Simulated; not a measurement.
# PtRb2Br6, PBE: a self-consistent calculation at fixed positions

Program: an electronic-structure code (development build), plane waves with its own PAW datasets. The cell is a known structure type with other elements put in, then strained and with its atoms displaced. It was generated, and needn't be a real material.

## Input

Lengths are in Å, energies in eV and positions fractional. Keys for the starting density, mixing and convergence are left out.

```yaml
crystal:
  lattice:
    - [0.025774, 5.008562, 5.095095]
    - [5.008, -0.081433, 5.202302]
    - [4.936738, 5.044508, -0.010172]
  atoms:
    - { symbol: Pt, position: [0.979648, 0.990118, 0.00666] }
    - { symbol: Rb, position: [0.253681, 0.243291, 0.252219] }
    - { symbol: Rb, position: [0.747082, 0.730723, 0.76671] }
    - { symbol: Br, position: [0.758362, 0.257227, 0.253974] }
    - { symbol: Br, position: [0.236544, 0.73748, 0.267543] }
    - { symbol: Br, position: [0.228285, 0.744221, 0.772863] }
    - { symbol: Br, position: [0.753544, 0.232514, 0.766023] }
    - { symbol: Br, position: [0.258724, 0.256134, 0.748924] }
    - { symbol: Br, position: [0.754661, 0.749976, 0.251431] }
kpoints:
  mp_grid: { grid: [3, 3, 3], shift: [0.0, 0.0, 0.0] }
magnetization:
  spin_polarized: false
scf:
  occupations: { method: methfessel_paxton, width: 0.0498 }
  lower_state_search: "off"
hamiltonian:
  pseudopotentials: { kind: paw }
  xc: pbe
basis:
  ecutwfc: 420
```

## Result

- Free energy: -35765.0028 eV per cell, -3973.8892 eV per atom (its zero depends on the PAW datasets)
- Energy extrapolated to zero smearing: -35765.0028 eV per cell
- Valence electrons: 78
- k-points at the start of the run: 14
- Spin: not polarised

Electrons near each atom are the smooth valence density's integral over a sphere (radii in Å: Pt 1.40, Rb 1.40, Br 1.40). The spheres may overlap, only waves up to 11 Å⁻¹ are summed, and the values aren't ionic charges.

| Atom | Electrons |
|---|---|
| Pt 1 | 17.02 |
| Rb 2 | 7.46 |
| Rb 3 | 7.46 |
| Br 4 | 6.07 |
| Br 5 | 6.05 |
| Br 6 | 6.17 |
| Br 7 | 6.18 |
| Br 8 | 6.01 |
| Br 9 | 6.14 |

Long-wave Fourier components of the smooth valence density, as its integral over the cell times exp(-iG·r), in electrons:

| h k l | d, Å | Re | Im |
|---|---|---|---|
| 0 1 0 | 5.940 | 14.5 | 0.89 |
| 0 0 1 | 5.829 | 16.6 | -0.74 |
| 1 1 1 | 5.816 | 14.7 | 2.20 |
| 1 0 0 | 5.777 | 16.5 | 1.96 |
| 1 1 0 | 5.152 | 11.5 | 4.09 |
| 1 0 1 | 5.066 | 11.8 | 1.98 |
| 0 1 1 | 4.959 | 11.7 | 0.60 |
| 0 1 -1 | 3.654 | 14.8 | 1.95 |
| 1 2 1 | 3.607 | 14.5 | 5.52 |
| 2 1 1 | 3.572 | 14.2 | 3.93 |
| 1 -1 0 | 3.559 | 14.7 | -0.08 |
| 1 0 -1 | 3.539 | 14.5 | 3.02 |
| 1 1 2 | 3.528 | 14.6 | 2.07 |
| 1 2 0 | 3.130 | 10.8 | 2.84 |

This state isn't known to be the ground state.
